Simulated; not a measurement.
# O7As2Mg2, PBE: a self-consistent calculation at fixed positions

Program: an electronic-structure code (development build), plane waves with its own PAW datasets. The cell is strained, with displaced atoms. It was generated, and needn't be a real material.

## Input

Lengths are in Å, energies in eV and positions fractional. Keys for the starting density, mixing and convergence are left out.

```yaml
crystal:
  lattice:
    - [3.337918, 4.283502, -0.056542]
    - [3.30029, -4.25438, 0.095159]
    - [1.124405, 0.087473, -4.64913]
  atoms:
    - { symbol: O, position: [0.364692, 0.105551, 0.287726] }
    - { symbol: O, position: [0.930937, 0.604406, 0.677521] }
    - { symbol: O, position: [0.591089, 0.941798, 0.709689] }
    - { symbol: O, position: [0.081511, 0.397818, 0.254331] }
    - { symbol: As, position: [0.212081, 0.210656, 0.104603] }
    - { symbol: As, position: [0.765694, 0.747023, 0.919424] }
    - { symbol: O, position: [0.425445, 0.385831, 0.763232] }
    - { symbol: O, position: [0.590373, 0.576283, 0.240579] }
    - { symbol: O, position: [0.97726, 0.995558, 0.000734] }
    - { symbol: Mg, position: [0.303985, 0.704801, 0.481479] }
    - { symbol: Mg, position: [0.676415, 0.297067, 0.50484] }
kpoints:
  mp_grid: { grid: [4, 4, 4], shift: [0.5, 0.5, 0.0] }
magnetization:
  spin_polarized: false
scf:
  occupations: { method: fermi_dirac }
  lower_state_search: "off"
hamiltonian:
  pseudopotentials: { kind: paw }
  xc: pbe
basis:
  ecutwfc: 420
```

## Result

- Free energy: -17531.4848 eV per cell, -1593.7713 eV per atom (its zero depends on the PAW datasets)
- Energy extrapolated to zero smearing: -17531.4848 eV per cell
- Valence electrons: 92
- k-points at the start of the run: 32
- Spin: not polarised

Electrons near each atom are the smooth valence density's integral over a sphere (radii in Å: O 0.95, As 1.40, Mg 1.40). The spheres may overlap, only waves up to 11 Å⁻¹ are summed, and the values aren't ionic charges.

| Atom | Electrons |
|---|---|
| O 1 | 6.16 |
| O 2 | 5.79 |
| O 3 | 5.67 |
| O 4 | 6.00 |
| As 5 | 18.15 |
| As 6 | 16.23 |
| O 7 | 5.75 |
| O 8 | 5.83 |
| O 9 | 6.01 |
| Mg 10 | 9.22 |
| Mg 11 | 9.76 |

Long-wave Fourier components of the smooth valence density, as the integral over the cell of the density times exp(-iG·r), in electrons:

| h k l | d, Å | Re | Im |
|---|---|---|---|
| 1 0 0 | 5.152 | -5.15 | -0.40 |
| 0 1 0 | 5.151 | -4.96 | -1.97 |
| 0 0 1 | 4.653 | 4.57 | -2.70 |
| 1 -1 0 | 4.267 | 18.5 | -4.32 |
| 1 0 1 | 3.869 | -5.74 | -0.96 |
| 0 1 1 | 3.768 | -5.22 | 0.42 |
| 1 1 0 | 3.231 | -14.7 | -1.49 |
| 0 1 -1 | 3.205 | 24.3 | -0.09 |
| 1 -1 1 | 3.202 | 36.6 | -1.49 |
| 1 0 -1 | 3.148 | 29.2 | 3.46 |
| 1 -1 -1 | 3.091 | 32.6 | 5.33 |
| 1 1 1 | 2.995 | -35.0 | -3.22 |
| 2 -1 0 | 2.604 | 9.89 | 3.03 |
| 1 -2 0 | 2.603 | 9.71 | 3.28 |

This state isn't known to be the ground state.
